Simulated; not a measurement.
# Pd2La4O8, a composed functional: a self-consistent calculation at fixed positions

Program: an electronic-structure code (development build), plane waves with its own PAW datasets. The cell is a known structure type with other elements put in, at an estimated volume. It was generated, and needn't be a real material.

## Input

Lengths are in Å, energies in eV and positions fractional. Keys for the starting density, mixing and convergence are left out.

```yaml
crystal:
  lattice:
    - [0.0, 4.84542733, 4.84542733]
    - [4.84542733, 0.0, 4.84542733]
    - [4.84542733, 4.84542733, 0.0]
  atoms:
    - { symbol: Pd, position: [0.0, 0.0, 0.0] }
    - { symbol: Pd, position: [0.25, 0.25, 0.25] }
    - { symbol: La, position: [0.625, 0.625, 0.625] }
    - { symbol: La, position: [0.125, 0.625, 0.625] }
    - { symbol: La, position: [0.625, 0.625, 0.125] }
    - { symbol: La, position: [0.625, 0.125, 0.625] }
    - { symbol: O, position: [0.39, 0.39, 0.39] }
    - { symbol: O, position: [0.42, 0.86, 0.86] }
    - { symbol: O, position: [0.39, 0.39, 0.83] }
    - { symbol: O, position: [0.86, 0.42, 0.86] }
    - { symbol: O, position: [0.83, 0.39, 0.39] }
    - { symbol: O, position: [0.86, 0.86, 0.86] }
    - { symbol: O, position: [0.39, 0.83, 0.39] }
    - { symbol: O, position: [0.86, 0.86, 0.42] }
kpoints:
  mp_grid: { grid: [3, 3, 3], shift: [0.0, 0.0, 0.0] }
magnetization:
  spin_polarized: false
scf:
  occupations: { method: fermi_dirac }
  lower_state_search: "off"
hamiltonian:
  pseudopotentials: { kind: paw }
  xc:
    exchange: { pbe: { weight: 1.0, kappa: 1.256, mu: 0.1962 } }
    correlation: pbe
basis:
  ecutwfc: 420
```

## Result

- Free energy: -43388.2606 eV per cell, -3099.1615 eV per atom (its zero depends on the PAW datasets)
- Energy extrapolated to zero smearing: -43387.9853 eV per cell
- Valence electrons: 128
- k-points at the start of the run: 4
- Spin: not polarised

Electrons near each atom are the smooth valence density's integral over a sphere (radii in Å: Pd 1.40, La 1.40, O 0.95). The spheres may overlap, only waves up to 11 Å⁻¹ are summed, and the values aren't ionic charges.

| Atom | Electrons |
|---|---|
| Pd 1 | 16.80 |
| Pd 2 | 16.80 |
| La 3 | 8.64 |
| La 4 | 8.64 |
| La 5 | 8.64 |
| La 6 | 8.64 |
| O 7 | 5.69 |
| O 8 | 5.69 |
| O 9 | 5.69 |
| O 10 | 5.69 |
| O 11 | 5.69 |
| O 12 | 5.69 |
| O 13 | 5.69 |
| O 14 | 5.69 |

Long-wave Fourier components of the smooth valence density, as its integral over the cell times exp(-iG·r), in electrons:

| h k l | d, Å | Re | Im |
|---|---|---|---|
| 0 0 1 | 5.595 | -0.07 | 0.07 |
| 0 1 0 | 5.595 | -0.07 | 0.07 |
| 1 0 0 | 5.595 | -0.07 | 0.07 |
| 1 1 1 | 5.595 | -0.07 | -0.07 |
| 0 1 -1 | 3.426 | 26.8 | 0.00 |
| 1 0 -1 | 3.426 | 26.8 | 0.00 |
| 1 1 2 | 3.426 | 26.8 | 0.00 |
| 1 2 1 | 3.426 | 26.8 | 0.00 |
| 1 -1 0 | 3.426 | 26.8 | 0.00 |
| 2 1 1 | 3.426 | 26.8 | 0.00 |
| 0 1 2 | 2.922 | 15.7 | 15.7 |
| 0 2 1 | 2.922 | 15.7 | 15.7 |
| 1 0 2 | 2.922 | 15.7 | 15.7 |
| 1 1 -1 | 2.922 | 15.7 | -15.7 |

This state isn't known to be the ground state.
